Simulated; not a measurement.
# RuB2, LDA with spin-orbit coupling: a self-consistent calculation at fixed positions

Program: an electronic-structure code (development build), plane waves with its own PAW datasets. The cell is a known structure type with other elements put in, at an estimated volume. It was generated, and needn't be a real material.

## Input

Lengths are in Å, energies in eV and positions fractional. Keys for the starting density, mixing and convergence are left out.

```yaml
crystal:
  lattice:
    - [0.0, 2.27101137, 2.27101137]
    - [2.27101137, 0.0, 2.27101137]
    - [2.27101137, 2.27101137, 0.0]
  atoms:
    - { symbol: Ru, position: [0.0, 0.0, 0.0], spin: 2, spin_axis: [0.70711, 0.70711, 0.0] }
    - { symbol: B, position: [0.25, 0.25, 0.25] }
    - { symbol: B, position: [0.75, 0.75, 0.75] }
kpoints:
  mp_grid: { grid: [7, 7, 7], shift: [0.0, 0.0, 0.0] }
magnetization:
  noncollinear: true
  spin_orbit: true
scf:
  occupations: { method: fermi_dirac }
hamiltonian:
  pseudopotentials: { kind: paw_fr }
  xc: lda
basis:
  ecutwfc: 420
```

## Result

- Free energy: -6055.9737 eV per cell, -2018.6579 eV per atom (its zero depends on the PAW datasets)
- Energy extrapolated to zero smearing: -6055.9647 eV per cell
- Valence electrons: 22
- k-points at the start of the run: 64
- Spin: spinor wavefunctions, with every site's spin moment under 0.01 μB

Electrons near each atom are the smooth valence density's integral over a sphere (radii in Å: Ru 1.40, B 1.15). The spheres may overlap, only waves up to 11 Å⁻¹ are summed, and the values aren't ionic charges.

| Atom | Electrons |
|---|---|
| Ru 1 | 17.02 |
| B 2 | 3.76 |
| B 3 | 3.76 |

Long-wave Fourier components of the smooth valence density, as its integral over the cell times exp(-iG·r), in electrons:

| h k l | d, Å | Re | Im |
|---|---|---|---|
| 0 0 1 | 2.622 | 8.48 | 0.00 |
| 0 1 0 | 2.622 | 8.48 | 0.00 |
| 1 0 0 | 2.622 | 8.48 | 0.00 |
| 1 1 1 | 2.622 | 8.48 | 0.00 |
| 0 1 1 | 2.271 | 5.53 | 0.00 |
| 1 0 1 | 2.271 | 5.53 | 0.00 |
| 1 1 0 | 2.271 | 5.53 | 0.00 |
| 0 1 -1 | 1.606 | 3.97 | 0.00 |
| 1 0 -1 | 1.606 | 3.97 | 0.00 |
| 1 1 2 | 1.606 | 3.97 | 0.00 |
| 1 2 1 | 1.606 | 3.97 | 0.00 |
| 1 -1 0 | 1.606 | 3.97 | 0.00 |
| 2 1 1 | 1.606 | 3.97 | 0.00 |
| 0 1 2 | 1.369 | 2.30 | 0.00 |

This state isn't known to be the ground state.
